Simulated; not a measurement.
# Mg2Ti4O10, a composed functional: a self-consistent calculation at fixed positions

Program: an electronic-structure code (development build), plane waves with its own PAW datasets. The cell matches entry 2002319 of the Crystallography Open Database, at 1.017 times its volume per atom.

## Input

Lengths are in Å, energies in eV and positions fractional. Keys for the starting density, mixing and convergence are left out.

```yaml
crystal:
  lattice:
    - [1.88329781, 4.89204835, 0.0]
    - [1.88329781, -4.89204835, 0.0]
    - [0.0, 0.0, -10.04760752]
  atoms:
    - { symbol: Mg, position: [0.1943, 0.8057, 0.75] }
    - { symbol: Mg, position: [0.8057, 0.1943, 0.25] }
    - { symbol: Ti, position: [0.1341, 0.8659, 0.4343] }
    - { symbol: Ti, position: [0.8659, 0.1341, 0.9343] }
    - { symbol: Ti, position: [0.8659, 0.1341, 0.5657] }
    - { symbol: Ti, position: [0.1341, 0.8659, 0.0657] }
    - { symbol: O, position: [0.7775, 0.2225, 0.75] }
    - { symbol: O, position: [0.2225, 0.7775, 0.25] }
    - { symbol: O, position: [0.0458, 0.9542, 0.886] }
    - { symbol: O, position: [0.9542, 0.0458, 0.386] }
    - { symbol: O, position: [0.9542, 0.0458, 0.114] }
    - { symbol: O, position: [0.0458, 0.9542, 0.614] }
    - { symbol: O, position: [0.313, 0.687, 0.9362] }
    - { symbol: O, position: [0.687, 0.313, 0.4362] }
    - { symbol: O, position: [0.687, 0.313, 0.0638] }
    - { symbol: O, position: [0.313, 0.687, 0.5638] }
kpoints:
  mp_grid: { grid: [5, 5, 2], shift: [0.0, 0.0, 0.0] }
magnetization:
  spin_polarized: false
scf:
  occupations: { method: fermi_dirac }
  lower_state_search: "off"
hamiltonian:
  pseudopotentials: { kind: paw }
  xc: { exchange: r2scan, correlation: pbe }
basis:
  ecutwfc: 500
```

## Result

- Free energy: -19582.5369 eV per cell, -1223.9086 eV per atom (its zero depends on the PAW datasets)
- Energy extrapolated to zero smearing: -19582.5369 eV per cell
- Valence electrons: 128
- k-points at the start of the run: 18
- Spin: not polarised

Electrons near each atom are the smooth valence density's integral over a sphere (radii in Å: Mg 1.40, Ti 1.40, O 0.95). The spheres may overlap, only waves up to 11 Å⁻¹ are summed, and the values aren't ionic charges.

| Atom | Electrons |
|---|---|
| Mg 1 | 9.70 |
| Mg 2 | 9.70 |
| Ti 3 | 11.81 |
| Ti 4 | 11.81 |
| Ti 5 | 11.81 |
| Ti 6 | 11.81 |
| O 7 | 5.80 |
| O 8 | 5.80 |
| O 9 | 5.81 |
| O 10 | 5.81 |
| O 11 | 5.81 |
| O 12 | 5.81 |
| O 13 | 5.82 |
| O 14 | 5.82 |
| O 15 | 5.82 |
| O 16 | 5.82 |

Long-wave Fourier components of the smooth valence density, as its integral over the cell times exp(-iG·r), in electrons:

| h k l | d, Å | Re | Im |
|---|---|---|---|
| 0 0 2 | 5.024 | 16.1 | 0.00 |
| 1 -1 0 | 4.892 | -24.4 | 0.00 |
| 1 -1 1 | 4.398 | -5.69 | 0.00 |
| 1 -1 -1 | 4.398 | 5.69 | 0.00 |
| 0 1 0 | 3.515 | 39.3 | 0.00 |
| 1 0 0 | 3.515 | 39.3 | 0.00 |
| 1 -1 2 | 3.505 | 11.1 | 0.00 |
| 1 -1 -2 | 3.505 | 11.1 | 0.00 |
| 0 1 1 | 3.318 | -5.73 | 0.00 |
| 0 1 -1 | 3.318 | 5.73 | 0.00 |
| 1 0 1 | 3.318 | 5.73 | 0.00 |
| 1 0 -1 | 3.318 | -5.73 | 0.00 |
| 0 1 2 | 2.880 | 3.69 | 0.00 |
| 0 1 -2 | 2.880 | 3.69 | 0.00 |

This state isn't known to be the ground state.
